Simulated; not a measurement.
# Bi2Zn2, PBE: a self-consistent calculation at fixed positions

Program: an electronic-structure code (development build), plane waves with its own PAW datasets. The cell is strained, with displaced atoms. It was generated, and needn't be a real material.

## Input

Lengths are in Å, energies in eV and positions fractional. Keys for the starting density, mixing and convergence are left out.

```yaml
crystal:
  lattice:
    - [2.273768, 3.870052, 0.108652]
    - [-2.164221, 3.806805, 0.06976]
    - [0.062698, 0.166057, 7.388819]
  atoms:
    - { symbol: Bi, position: [0.376686, 0.369576, 0.393739] }
    - { symbol: Bi, position: [0.662543, 0.657019, 0.904191] }
    - { symbol: Zn, position: [0.311783, 0.365606, 0.025842] }
    - { symbol: Zn, position: [0.727968, 0.649648, 0.507966] }
kpoints:
  mp_grid: { grid: [5, 5, 3], shift: [0.0, 0.5, 0.0] }
magnetization:
  spin_polarized: false
scf:
  occupations: { method: fermi_dirac }
  lower_state_search: "off"
hamiltonian:
  pseudopotentials: { kind: paw }
  xc: pbe
basis:
  ecutwfc: 420
```

## Result

- Free energy: -31429.9847 eV per cell, -7857.4962 eV per atom (its zero depends on the PAW datasets)
- Energy extrapolated to zero smearing: -31429.9187 eV per cell
- Valence electrons: 54
- k-points at the start of the run: 38
- Spin: not polarised

Electrons near each atom are the smooth valence density's integral over a sphere (radii in Å: Bi 1.40, Zn 1.40). The spheres may overlap, only waves up to 11 Å⁻¹ are summed, and the values aren't ionic charges.

| Atom | Electrons |
|---|---|
| Bi 1 | 12.91 |
| Bi 2 | 12.87 |
| Zn 3 | 11.23 |
| Zn 4 | 11.20 |

Long-wave Fourier components of the smooth valence density, as its integral over the cell times exp(-iG·r), in electrons:

| h k l | d, Å | Re | Im |
|---|---|---|---|
| 0 0 1 | 7.382 | 0.38 | -1.95 |
| 1 0 0 | 3.887 | -17.2 | 2.13 |
| 1 1 0 | 3.834 | -15.3 | 2.85 |
| 0 1 0 | 3.794 | -23.8 | 1.57 |
| 0 0 2 | 3.691 | 23.7 | 14.3 |
| 1 0 1 | 3.494 | -11.1 | -4.00 |
| 1 1 1 | 3.468 | 11.4 | -1.30 |
| 1 0 -1 | 3.388 | 8.95 | -7.69 |
| 0 1 1 | 3.386 | -9.53 | -0.93 |
| 0 1 -1 | 3.363 | 9.73 | -4.31 |
| 1 1 -1 | 3.341 | -11.9 | 2.27 |
| 1 0 2 | 2.728 | -8.81 | -5.39 |
| 1 1 2 | 2.721 | -9.23 | -0.67 |
| 0 1 2 | 2.657 | -13.7 | -4.31 |

This state isn't known to be the ground state.
